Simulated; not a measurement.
# HfBi4P3, r2SCAN: a self-consistent calculation at fixed positions

Program: an electronic-structure code (development build), plane waves with its own PAW datasets. The cell is a known structure type with other elements put in, at an estimated volume. It was generated, and needn't be a real material.

## Input

Lengths are in Å, energies in eV and positions fractional. Keys for the starting density, mixing and convergence are left out.

```yaml
crystal:
  lattice:
    - [4.576109, 0.0, 0.0]
    - [0.0, 4.576109, 0.0]
    - [0.0, 0.0, 8.389665]
  atoms:
    - { symbol: Hf, position: [0.0, 0.0, 0.5] }
    - { symbol: Bi, position: [0.5, 0.0, 0.17411] }
    - { symbol: Bi, position: [0.0, 0.5, 0.17411] }
    - { symbol: Bi, position: [0.5, 0.0, 0.82589] }
    - { symbol: Bi, position: [0.0, 0.5, 0.82589] }
    - { symbol: P, position: [0.0, 0.0, 0.0] }
    - { symbol: P, position: [0.5, 0.5, 0.3508] }
    - { symbol: P, position: [0.5, 0.5, 0.6492] }
kpoints:
  mp_grid: { grid: [4, 4, 2], shift: [0.0, 0.0, 0.5] }
magnetization:
  spin_polarized: false
scf:
  occupations: { method: fermi_dirac }
  lower_state_search: "off"
hamiltonian:
  pseudopotentials: { kind: paw }
  xc: r2scan
basis:
  ecutwfc: 500
```

## Result

- Free energy: -67645.3138 eV per cell, -8455.6642 eV per atom (its zero depends on the PAW datasets)
- Energy extrapolated to zero smearing: -67645.1921 eV per cell
- Valence electrons: 101
- k-points at the start of the run: 6
- Spin: not polarised

Electrons near each atom are the smooth valence density's integral over a sphere (radii in Å: Hf 1.40, Bi 1.40, P 1.39). The spheres may overlap, only waves up to 11 Å⁻¹ are summed, and the values aren't ionic charges.

| Atom | Electrons |
|---|---|
| Hf 1 | 23.57 |
| Bi 2 | 13.03 |
| Bi 3 | 13.03 |
| Bi 4 | 13.03 |
| Bi 5 | 13.03 |
| P 6 | 4.89 |
| P 7 | 4.52 |
| P 8 | 4.52 |

Long-wave Fourier components of the smooth valence density, as its integral over the cell times exp(-iG·r), in electrons:

| h k l | d, Å | Re | Im |
|---|---|---|---|
| 0 0 1 | 8.390 | -0.19 | 0.00 |
| 0 1 0 | 4.576 | 18.0 | 0.00 |
| 1 0 0 | 4.576 | 18.0 | 0.00 |
| 0 0 2 | 4.195 | -2.59 | 0.00 |
| 0 1 1 | 4.017 | -13.9 | 0.00 |
| 0 1 -1 | 4.017 | -13.9 | 0.00 |
| 1 0 1 | 4.017 | -13.9 | 0.00 |
| 1 0 -1 | 4.017 | -13.9 | 0.00 |
| 1 1 0 | 3.236 | -9.77 | 0.00 |
| 1 -1 0 | 3.236 | -9.77 | 0.00 |
| 0 1 2 | 3.092 | 20.6 | 0.00 |
| 0 1 -2 | 3.092 | 20.6 | 0.00 |
| 1 0 2 | 3.092 | 20.6 | 0.00 |
| 1 0 -2 | 3.092 | 20.6 | 0.00 |

This state isn't known to be the ground state.
